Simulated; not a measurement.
# Sc2Au, r2SCAN: a self-consistent calculation at fixed positions

Program: an electronic-structure code (development build), plane waves with its own PAW datasets. The cell is a known structure type with other elements put in, then strained and with its atoms displaced. It was generated, and needn't be a real material.

## Input

Lengths are in Å, energies in eV and positions fractional. Keys for the starting density, mixing and convergence are left out.

```yaml
crystal:
  lattice:
    - [0.010813, 3.19448, 0.010101]
    - [3.200382, 0.010813, -0.014664]
    - [1.631935, 1.584504, -5.743882]
  atoms:
    - { symbol: Sc, position: [0.355257, 0.32295, 0.343511] }
    - { symbol: Sc, position: [0.6587, 0.686443, 0.677063] }
    - { symbol: Au, position: [0.985831, 0.986466, 0.009329] }
kpoints:
  mp_grid: { grid: [6, 6, 3], shift: [0.0, 0.5, 0.5] }
magnetization:
  spin_polarized: false
scf:
  occupations: { method: fermi_dirac }
  lower_state_search: "off"
hamiltonian:
  pseudopotentials: { kind: paw }
  xc: r2scan
basis:
  ecutwfc: 500
```

## Result

- Free energy: -17445.8218 eV per cell, -5815.2739 eV per atom (its zero depends on the PAW datasets)
- Energy extrapolated to zero smearing: -17445.7508 eV per cell
- Valence electrons: 41
- k-points at the start of the run: 54
- Spin: not polarised

Electrons near each atom are the smooth valence density's integral over a sphere (radii in Å: Sc 1.40, Au 1.40). The spheres may overlap, only waves up to 11 Å⁻¹ are summed, and the values aren't ionic charges.

| Atom | Electrons |
|---|---|
| Sc 1 | 9.64 |
| Sc 2 | 9.64 |
| Au 3 | 17.95 |

Long-wave Fourier components of the smooth valence density, as its integral over the cell times exp(-iG·r), in electrons:

| h k l | d, Å | Re | Im |
|---|---|---|---|
| 0 0 1 | 5.741 | 7.26 | -0.37 |
| 0 1 1 | 3.090 | 4.65 | 1.03 |
| 1 0 0 | 3.083 | 4.57 | 1.41 |
| 0 1 0 | 3.075 | 6.64 | 1.19 |
| 1 0 1 | 3.072 | 6.68 | 0.95 |
| 0 0 2 | 2.871 | 5.16 | -0.53 |
| 0 1 2 | 2.466 | 19.8 | -1.95 |
| 1 0 -1 | 2.460 | 19.8 | 1.61 |
| 1 0 2 | 2.445 | 19.6 | -2.04 |
| 0 1 -1 | 2.444 | 19.6 | 1.71 |
| 1 1 1 | 2.269 | 17.9 | -0.32 |
| 1 -1 0 | 2.253 | 17.7 | -0.10 |
| 1 1 2 | 2.111 | 3.42 | 1.30 |
| 1 1 0 | 2.108 | 3.21 | 1.64 |

This state isn't known to be the ground state.
